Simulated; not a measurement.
# SiBaF6, r2SCAN: a self-consistent calculation at fixed positions

Program: an electronic-structure code (development build), plane waves with its own PAW datasets. The cell matches entry 1010205 of the Crystallography Open Database, at 1.040 times its volume per atom.

## Input

Lengths are in Å, energies in eV and positions fractional. Keys for the starting density, mixing and convergence are left out.

```yaml
crystal:
  lattice:
    - [4.812089, 0.0, 0.0]
    - [-0.667219, 4.765609, 0.0]
    - [-0.667219, -0.767138, 4.703457]
  atoms:
    - { symbol: Si, position: [0.0, 0.0, 0.0] }
    - { symbol: Ba, position: [0.5, 0.5, 0.5] }
    - { symbol: F, position: [0.746, 0.746, 0.085] }
    - { symbol: F, position: [0.085, 0.746, 0.746] }
    - { symbol: F, position: [0.746, 0.085, 0.746] }
    - { symbol: F, position: [0.254, 0.254, 0.915] }
    - { symbol: F, position: [0.254, 0.915, 0.254] }
    - { symbol: F, position: [0.915, 0.254, 0.254] }
kpoints:
  mp_grid: { grid: [4, 4, 4], shift: [0.0, 0.0, 0.0] }
magnetization:
  spin_polarized: false
scf:
  occupations: { method: fermi_dirac }
  lower_state_search: "off"
hamiltonian:
  pseudopotentials: { kind: paw }
  xc: r2scan
basis:
  ecutwfc: 500
```

## Result

- Free energy: -11475.2007 eV per cell, -1434.4001 eV per atom (its zero depends on the PAW datasets)
- Energy extrapolated to zero smearing: -11475.2007 eV per cell
- Valence electrons: 56
- k-points at the start of the run: 13
- Spin: not polarised

Electrons near each atom are the smooth valence density's integral over a sphere (radii in Å: Si 1.40, Ba 1.40, F 0.96). The spheres may overlap, only waves up to 11 Å⁻¹ are summed, and the values aren't ionic charges.

| Atom | Electrons |
|---|---|
| Si 1 | 6.85 |
| Ba 2 | 7.28 |
| F 3 | 6.81 |
| F 4 | 6.81 |
| F 5 | 6.81 |
| F 6 | 6.81 |
| F 7 | 6.81 |
| F 8 | 6.81 |

Long-wave Fourier components of the smooth valence density, as its integral over the cell times exp(-iG·r), in electrons:

| h k l | d, Å | Re | Im |
|---|---|---|---|
| 1 0 0 | 4.704 | 6.37 | 0.00 |
| 0 1 0 | 4.704 | 6.37 | 0.00 |
| 0 0 1 | 4.704 | 6.37 | 0.00 |
| 1 -1 0 | 3.631 | 5.12 | 0.00 |
| 0 1 -1 | 3.631 | 5.12 | 0.00 |
| 1 0 -1 | 3.631 | 5.12 | 0.00 |
| 1 1 0 | 3.087 | 4.17 | 0.00 |
| 0 1 1 | 3.087 | 4.17 | 0.00 |
| 1 0 1 | 3.087 | 4.17 | 0.00 |
| 1 1 -1 | 2.874 | 7.01 | 0.00 |
| 1 -1 1 | 2.874 | 7.01 | 0.00 |
| 1 -1 -1 | 2.874 | 7.01 | 0.00 |
| 1 1 1 | 2.362 | -26.7 | 0.00 |
| 2 0 0 | 2.352 | -12.0 | 0.00 |

This state isn't known to be the ground state.
